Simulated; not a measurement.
# Mo2C3Er2, PBE: a self-consistent calculation at fixed positions

Program: an electronic-structure code (development build), plane waves with its own PAW datasets. The cell is disordered. It was generated, and needn't be a real material.

## Input

Lengths are in Å, energies in eV and positions fractional. Keys for the starting density, mixing and convergence are left out.

```yaml
crystal:
  lattice:
    - [4.896779, 0.16763, -0.295749]
    - [-0.563402, 4.313855, -0.284561]
    - [-0.193951, -0.222231, 5.119279]
  atoms:
    - { symbol: Mo, position: [0.950903, 0.179398, 0.594129] }
    - { symbol: Mo, position: [0.275424, 0.288211, 0.219576] }
    - { symbol: C, position: [0.395536, 0.858592, 0.365636] }
    - { symbol: Er, position: [0.804932, 0.624847, 0.259027] }
    - { symbol: Er, position: [0.217202, 0.737585, 0.857856] }
    - { symbol: C, position: [0.607298, 0.33319, 0.852024] }
    - { symbol: C, position: [0.621363, 0.045832, 0.062828] }
kpoints:
  mp_grid: { grid: [4, 4, 4], shift: [0.5, 0.0, 0.5] }
magnetization:
  spin_polarized: false
scf:
  occupations: { method: fermi_dirac }
  lower_state_search: "off"
hamiltonian:
  pseudopotentials: { kind: paw }
  xc: pbe
basis:
  ecutwfc: 420
```

## Result

- Free energy: -34828.6291 eV per cell, -4975.5184 eV per atom (its zero depends on the PAW datasets)
- Energy extrapolated to zero smearing: -34828.2041 eV per cell
- Valence electrons: 84
- k-points at the start of the run: 32
- Spin: not polarised

Electrons near each atom are the smooth valence density's integral over a sphere (radii in Å: Mo 1.40, C 1.06, Er 1.40). The spheres may overlap, only waves up to 11 Å⁻¹ are summed, and the values aren't ionic charges.

| Atom | Electrons |
|---|---|
| Mo 1 | 12.61 |
| Mo 2 | 12.75 |
| C 3 | 3.47 |
| Er 4 | 20.41 |
| Er 5 | 20.30 |
| C 6 | 3.50 |
| C 7 | 3.63 |

Long-wave Fourier components of the smooth valence density, as its integral over the cell times exp(-iG·r), in electrons:

| h k l | d, Å | Re | Im |
|---|---|---|---|
| 0 0 1 | 5.070 | 6.26 | -9.91 |
| 1 0 0 | 4.859 | 11.2 | -5.88 |
| 0 1 0 | 4.314 | -8.52 | 9.51 |
| 1 0 -1 | 3.718 | -23.1 | -15.2 |
| 0 1 -1 | 3.486 | -1.25 | -0.21 |
| 1 -1 0 | 3.404 | -4.27 | -7.56 |
| 1 0 1 | 3.330 | 8.00 | -6.75 |
| 0 1 1 | 3.116 | -4.75 | 20.6 |
| 1 1 0 | 3.073 | -0.17 | -4.51 |
| 1 -1 1 | 2.842 | -21.2 | -28.2 |
| 1 1 -1 | 2.823 | 8.90 | -23.1 |
| 1 -1 -1 | 2.810 | 3.19 | 14.3 |
| 0 0 2 | 2.535 | -18.4 | 8.07 |
| 1 1 1 | 2.469 | -0.60 | 39.8 |

This state isn't known to be the ground state.
